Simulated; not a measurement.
# Ce2MnN3, LDA: a self-consistent calculation at fixed positions

Program: an electronic-structure code (development build), plane waves with its own PAW datasets. The cell is strained, with displaced atoms. It was generated, and needn't be a real material.

## Input

Lengths are in Å, energies in eV and positions fractional. Keys for the starting density, mixing and convergence are left out.

```yaml
crystal:
  lattice:
    - [-0.014824, 3.457279, -0.019599]
    - [3.641606, -0.016138, -0.001582]
    - [1.816019, 1.756018, -6.272374]
  atoms:
    - { symbol: Ce, position: [0.348092, 0.342411, 0.296138] }
    - { symbol: Ce, position: [0.632784, 0.652609, 0.703665] }
    - { symbol: Mn, position: [0.025142, 0.983262, 0.006375] }
    - { symbol: "N", position: [0.007854, 0.492477, 0.002538] }
    - { symbol: "N", position: [0.155691, 0.166117, 0.675004] }
    - { symbol: "N", position: [0.825598, 0.840224, 0.325886] }
kpoints:
  mp_grid: { grid: [5, 5, 3], shift: [0.0, 0.5, 0.5] }
magnetization:
  spin_polarized: false
scf:
  occupations: { method: fermi_dirac }
  lower_state_search: "off"
hamiltonian:
  pseudopotentials: { kind: paw }
  xc: lda
basis:
  ecutwfc: 420
```

## Result

- Free energy: -17766.2432 eV per cell, -2961.0405 eV per atom (its zero depends on the PAW datasets)
- Energy extrapolated to zero smearing: -17766.1565 eV per cell
- Valence electrons: 54
- k-points at the start of the run: 38
- Spin: not polarised

Electrons near each atom are the smooth valence density's integral over a sphere (radii in Å: Ce 1.40, Mn 1.40, N 1.02). The spheres may overlap, only waves up to 11 Å⁻¹ are summed, and the values aren't ionic charges.

| Atom | Electrons |
|---|---|
| Ce 1 | 9.52 |
| Ce 2 | 9.51 |
| Mn 3 | 15.70 |
| N 4 | 5.02 |
| N 5 | 4.82 |
| N 6 | 4.85 |

Long-wave Fourier components of the smooth valence density, as its integral over the cell times exp(-iG·r), in electrons:

| h k l | d, Å | Re | Im |
|---|---|---|---|
| 0 0 1 | 6.261 | 8.59 | -0.61 |
| 0 1 1 | 3.498 | 4.24 | 0.42 |
| 0 1 0 | 3.496 | 5.00 | 0.83 |
| 1 0 1 | 3.342 | 12.2 | -2.58 |
| 1 0 0 | 3.323 | 11.5 | -2.12 |
| 0 0 2 | 3.131 | 1.84 | -0.96 |
| 0 1 2 | 2.745 | 7.48 | 0.49 |
| 0 1 -1 | 2.743 | 7.61 | 1.45 |
| 1 0 2 | 2.678 | 13.2 | -2.42 |
| 1 0 -1 | 2.648 | 13.0 | -1.21 |
| 1 -1 0 | 2.518 | 18.1 | -1.36 |
| 1 1 1 | 2.496 | 18.1 | -0.10 |
| 1 -1 1 | 2.342 | 1.32 | -2.55 |
| 1 -1 -1 | 2.330 | 2.19 | -1.92 |

This state isn't known to be the ground state.
